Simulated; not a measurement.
# Si6Mo3, PBE: a self-consistent calculation at fixed positions

Program: an electronic-structure code (development build), plane waves with its own PAW datasets. The cell is a known structure type with other elements put in, then strained and with its atoms displaced. It was generated, and needn't be a real material.

## Input

Lengths are in Å, energies in eV and positions fractional. Keys for the starting density, mixing and convergence are left out.

```yaml
crystal:
  lattice:
    - [4.750329, -0.016984, -0.053438]
    - [-2.389873, 3.942163, 0.026778]
    - [-0.073355, 9.3e-05, 6.320271]
  atoms:
    - { symbol: Si, position: [0.169923, 0.353456, 0.524291] }
    - { symbol: Si, position: [0.829944, 0.079796, 0.840763] }
    - { symbol: Si, position: [0.712388, 0.858787, 0.179642] }
    - { symbol: Si, position: [0.942658, 0.680791, 0.498302] }
    - { symbol: Si, position: [0.194923, 0.832366, 0.868726] }
    - { symbol: Si, position: [0.373762, 0.182532, 0.140264] }
    - { symbol: Mo, position: [0.471627, 0.9044, 0.479959] }
    - { symbol: Mo, position: [0.492808, 0.520918, 0.861957] }
    - { symbol: Mo, position: [0.995539, 0.495115, 0.18343] }
kpoints:
  mp_grid: { grid: [5, 5, 3], shift: [0.0, 0.5, 0.5] }
magnetization:
  spin_polarized: false
scf:
  occupations: { method: fermi_dirac }
  lower_state_search: "off"
hamiltonian:
  pseudopotentials: { kind: paw }
  xc: pbe
basis:
  ecutwfc: 420
```

## Result

- Free energy: -18680.6910 eV per cell, -2075.6323 eV per atom (its zero depends on the PAW datasets)
- Energy extrapolated to zero smearing: -18680.6495 eV per cell
- Valence electrons: 66
- k-points at the start of the run: 38
- Spin: not polarised

Electrons near each atom are the smooth valence density's integral over a sphere (radii in Å: Si 1.40, Mo 1.40). The spheres may overlap, only waves up to 11 Å⁻¹ are summed, and the values aren't ionic charges.

| Atom | Electrons |
|---|---|
| Si 1 | 4.19 |
| Si 2 | 4.06 |
| Si 3 | 4.19 |
| Si 4 | 4.31 |
| Si 5 | 4.04 |
| Si 6 | 4.16 |
| Mo 7 | 13.43 |
| Mo 8 | 13.41 |
| Mo 9 | 13.31 |

Long-wave Fourier components of the smooth valence density, as its integral over the cell times exp(-iG·r), in electrons:

| h k l | d, Å | Re | Im |
|---|---|---|---|
| 0 0 1 | 6.319 | 1.62 | -3.28 |
| 1 -1 0 | 4.079 | -7.99 | 6.00 |
| 1 0 0 | 4.053 | -7.25 | -2.66 |
| 0 1 0 | 3.934 | -8.81 | 7.38 |
| 1 -1 -1 | 3.458 | 11.2 | -16.8 |
| 1 0 -1 | 3.442 | 3.25 | 13.5 |
| 1 -1 1 | 3.397 | 8.26 | 11.0 |
| 1 0 1 | 3.381 | 5.21 | -9.52 |
| 0 1 -1 | 3.340 | -12.1 | -5.00 |
| 0 1 1 | 3.339 | -13.3 | -3.69 |
| 0 0 2 | 3.159 | 2.07 | 3.99 |
| 1 -1 -2 | 2.522 | -0.62 | -6.68 |
| 1 0 -2 | 2.516 | -9.05 | 9.53 |
| 1 -1 2 | 2.474 | -4.21 | 10.1 |

This state isn't known to be the ground state.
